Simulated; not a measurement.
# Ni2Ga2, PBE: a self-consistent calculation at fixed positions

Program: an electronic-structure code (development build), plane waves with its own PAW datasets. The cell is a crystal's, with a point defect. It was generated, and needn't be a real material.

## Input

Lengths are in Å, energies in eV and positions fractional. Keys for the starting density, mixing and convergence are left out.

```yaml
crystal:
  lattice:
    - [1.973046, 3.513845, 0.003107]
    - [-1.97058, 3.512421, 0.023764]
    - [-0.024942, 0.018732, 4.801078]
  atoms:
    - { symbol: Ni, position: [0.339609, 0.325247, 0.135394] }
    - { symbol: Ni, position: [0.667355, 0.675652, 0.870946] }
    - { symbol: Ga, position: [0.98921, 0.001753, 0.006175] }
    - { symbol: Ga, position: [0.670026, 0.659525, 0.37335] }
kpoints:
  mp_grid: { grid: [5, 5, 4], shift: [0.5, 0.5, 0.5] }
magnetization:
  spin_polarized: false
scf:
  occupations: { method: fermi_dirac }
  lower_state_search: "off"
hamiltonian:
  pseudopotentials: { kind: paw }
  xc: pbe
basis:
  ecutwfc: 420
```

## Result

- Free energy: -19245.5521 eV per cell, -4811.3880 eV per atom (its zero depends on the PAW datasets)
- Energy extrapolated to zero smearing: -19245.5130 eV per cell
- Valence electrons: 62
- k-points at the start of the run: 50
- Spin: not polarised

Electrons near each atom are the smooth valence density's integral over a sphere (radii in Å: Ni 1.38, Ga 1.40). The spheres may overlap, only waves up to 11 Å⁻¹ are summed, and the values aren't ionic charges.

| Atom | Electrons |
|---|---|
| Ni 1 | 17.82 |
| Ni 2 | 17.78 |
| Ga 3 | 12.33 |
| Ga 4 | 12.05 |

Long-wave Fourier components of the smooth valence density, as its integral over the cell times exp(-iG·r), in electrons:

| h k l | d, Å | Re | Im |
|---|---|---|---|
| 0 0 1 | 4.801 | 24.8 | -8.66 |
| 1 1 0 | 3.513 | -10.4 | -7.62 |
| 1 0 0 | 3.440 | -9.91 | 9.47 |
| 0 1 0 | 3.438 | -8.64 | 8.07 |
| 1 1 1 | 2.846 | 13.3 | 8.24 |
| 1 1 -1 | 2.825 | -8.82 | 3.33 |
| 0 1 1 | 2.812 | -8.09 | -1.65 |
| 1 0 -1 | 2.803 | 13.6 | -7.41 |
| 1 0 1 | 2.789 | -8.61 | -0.99 |
| 0 1 -1 | 2.778 | 15.9 | -8.01 |
| 0 0 2 | 2.400 | 5.67 | 7.17 |
| 2 1 0 | 2.014 | 34.9 | -0.10 |
| 1 2 0 | 2.013 | 34.8 | 0.22 |
| 1 1 2 | 1.989 | 31.6 | -4.53 |

This state isn't known to be the ground state.
